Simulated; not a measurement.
# Sn4Ni4Sc4, LDA: a self-consistent calculation at fixed positions

Program: an electronic-structure code (development build), plane waves with its own PAW datasets. The cell matches entry 1522179 of the Crystallography Open Database, at 1.004 times its volume per atom.

## Input

Lengths are in Å, energies in eV and positions fractional. Keys for the starting density, mixing and convergence are left out.

```yaml
crystal:
  lattice:
    - [6.63459475, 0.0, 0.0]
    - [0.0, 4.33927533, 0.0]
    - [0.0, 0.0, 7.54691412]
  atoms:
    - { symbol: Sn, position: [0.2161, 0.25, 0.592] }
    - { symbol: Sn, position: [0.2839, 0.75, 0.092] }
    - { symbol: Sn, position: [0.7161, 0.25, 0.908] }
    - { symbol: Sn, position: [0.7839, 0.75, 0.408] }
    - { symbol: Ni, position: [0.802, 0.25, 0.569] }
    - { symbol: Ni, position: [0.698, 0.75, 0.069] }
    - { symbol: Ni, position: [0.302, 0.25, 0.931] }
    - { symbol: Ni, position: [0.198, 0.75, 0.431] }
    - { symbol: Sc, position: [0.538, 0.25, 0.285] }
    - { symbol: Sc, position: [0.962, 0.75, 0.785] }
    - { symbol: Sc, position: [0.038, 0.25, 0.215] }
    - { symbol: Sc, position: [0.462, 0.75, 0.715] }
kpoints:
  mp_grid: { grid: [3, 4, 3], shift: [0.0, 0.5, 0.0] }
magnetization:
  spin_polarized: false
scf:
  occupations: { method: fermi_dirac, width: 0.0214 }
  lower_state_search: "off"
hamiltonian:
  pseudopotentials: { kind: paw }
  xc: lda
basis:
  ecutwfc: 420
```

## Result

- Free energy: -54975.4251 eV per cell, -4581.2854 eV per atom (its zero depends on the PAW datasets)
- Energy extrapolated to zero smearing: -54975.4171 eV per cell
- Valence electrons: 172
- k-points at the start of the run: 8
- Spin: not polarised

Electrons near each atom are the smooth valence density's integral over a sphere (radii in Å: Sn 1.40, Ni 1.38, Sc 1.40). The spheres may overlap, only waves up to 11 Å⁻¹ are summed, and the values aren't ionic charges.

| Atom | Electrons |
|---|---|
| Sn 1 | 12.60 |
| Sn 2 | 12.60 |
| Sn 3 | 12.60 |
| Sn 4 | 12.60 |
| Ni 5 | 17.79 |
| Ni 6 | 17.79 |
| Ni 7 | 17.79 |
| Ni 8 | 17.79 |
| Sc 9 | 9.55 |
| Sc 10 | 9.55 |
| Sc 11 | 9.55 |
| Sc 12 | 9.55 |

Long-wave Fourier components of the smooth valence density, as its integral over the cell times exp(-iG·r), in electrons:

| h k l | d, Å | Re | Im |
|---|---|---|---|
| 1 0 1 | 4.983 | -19.4 | 0.00 |
| 1 0 -1 | 4.983 | -19.4 | 0.00 |
| 0 0 2 | 3.773 | 27.4 | 0.00 |
| 0 1 1 | 3.762 | 17.3 | 0.00 |
| 0 1 -1 | 3.762 | -17.3 | 0.00 |
| 2 0 0 | 3.317 | -53.6 | 0.00 |
| 1 0 2 | 3.280 | 6.73 | 0.00 |
| 1 0 -2 | 3.280 | -6.73 | 0.00 |
| 1 1 1 | 3.272 | -21.5 | 0.00 |
| 1 1 -1 | 3.272 | -21.5 | 0.00 |
| 1 -1 1 | 3.272 | 21.5 | 0.00 |
| 1 -1 -1 | 3.272 | 21.5 | 0.00 |
| 2 0 1 | 3.037 | -18.1 | 0.00 |
| 2 0 -1 | 3.037 | 18.1 | 0.00 |

This state isn't known to be the ground state.
